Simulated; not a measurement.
# Zn2Mn4O8, PBE +U: a self-consistent calculation at fixed positions

Program: an electronic-structure code (development build), plane waves with its own PAW datasets. The cell is a known structure type with other elements put in, at an estimated volume. It was generated, and needn't be a real material. It carries a charge of +1 e.

## Input

Lengths are in Å, energies in eV and positions fractional. Keys for the starting density, mixing and convergence are left out.

```yaml
crystal:
  lattice:
    - [0.0, 4.20188267, 4.20188267]
    - [4.20188267, 0.0, 4.20188267]
    - [4.20188267, 4.20188267, 0.0]
  atoms:
    - { symbol: Zn, position: [0.125, 0.125, 0.125] }
    - { symbol: Zn, position: [0.875, 0.875, 0.875] }
    - { symbol: Mn, position: [0.5, 0.5, 0.5], spin: 4.5 }
    - { symbol: Mn, position: [0.0, 0.5, 0.5], spin: 4.5 }
    - { symbol: Mn, position: [0.5, 0.5, 0.0], spin: 4.5 }
    - { symbol: Mn, position: [0.5, 0.0, 0.5], spin: 4.5 }
    - { symbol: O, position: [0.2669, 0.2669, 0.2669] }
    - { symbol: O, position: [0.3007, 0.7331, 0.7331] }
    - { symbol: O, position: [0.2669, 0.2669, 0.6993] }
    - { symbol: O, position: [0.7331, 0.3007, 0.7331] }
    - { symbol: O, position: [0.6993, 0.2669, 0.2669] }
    - { symbol: O, position: [0.7331, 0.7331, 0.7331] }
    - { symbol: O, position: [0.2669, 0.6993, 0.2669] }
    - { symbol: O, position: [0.7331, 0.7331, 0.3007] }
kpoints:
  mp_grid: { grid: [4, 4, 4], shift: [0.0, 0.0, 0.0] }
magnetization:
  spin_polarized: true
scf:
  occupations: { method: fermi_dirac }
hamiltonian:
  pseudopotentials: { kind: paw }
  xc: pbe
  hubbard:
    projectors: all-electron-ortho-atomic
    sites: [{ species: Mn, l: d, u_eff: 6.67 }]
total_charge: 1
basis:
  ecutwfc: 420
```

## Result

- Free energy: -26773.2735 eV per cell, -1912.3767 eV per atom (its zero depends on the PAW datasets)
- Energy extrapolated to zero smearing: -26773.1894 eV per cell
- Valence electrons: 131
- k-points at the start of the run: 36 (the crystal's symmetry wasn't imposed)
- Spin: collinear
- Total spin moment of the cell: about 15.0 μB

Electrons near each atom are the smooth valence density's integral over a sphere (radii in Å: Zn 1.40, Mn 1.40, O 0.95). The spheres may overlap, only waves up to 11 Å⁻¹ are summed, and the values aren't ionic charges. The spin moments are the program's own, from other spheres that don't overlap.

| Atom | Electrons | Spin moment, μB |
|---|---|---|
| Zn 1 | 11.32 | 0.00 |
| Zn 2 | 11.32 | 0.00 |
| Mn 3 | 15.14 | 3.54 |
| Mn 4 | 15.14 | 3.54 |
| Mn 5 | 15.14 | 3.54 |
| Mn 6 | 15.14 | 3.54 |
| O 7 | 5.72 | -0.18 |
| O 8 | 5.72 | -0.18 |
| O 9 | 5.72 | -0.18 |
| O 10 | 5.72 | -0.18 |
| O 11 | 5.72 | -0.18 |
| O 12 | 5.72 | -0.18 |
| O 13 | 5.72 | -0.18 |
| O 14 | 5.72 | -0.18 |

Long-wave Fourier components of the smooth valence density, as the integral over the cell of the density times exp(-iG·r), in electrons:

| h k l | d, Å | Re | Im |
|---|---|---|---|
| 0 0 1 | 4.852 | -17.6 | 0.00 |
| 0 1 0 | 4.852 | -17.6 | 0.00 |
| 1 0 0 | 4.852 | -17.6 | 0.00 |
| 1 1 1 | 4.852 | 17.6 | 0.00 |
| 0 1 -1 | 2.971 | 18.3 | 0.00 |
| 1 0 -1 | 2.971 | 18.3 | 0.00 |
| 1 1 2 | 2.971 | -18.3 | 0.00 |
| 1 2 1 | 2.971 | -18.3 | 0.00 |
| 1 -1 0 | 2.971 | 18.3 | 0.00 |
| 2 1 1 | 2.971 | -18.3 | 0.00 |
| 0 1 2 | 2.534 | -27.3 | 0.00 |
| 0 2 1 | 2.534 | -27.3 | 0.00 |
| 1 0 2 | 2.534 | -27.3 | 0.00 |
| 1 2 2 | 2.534 | -27.3 | 0.00 |

This state isn't known to be the ground state.
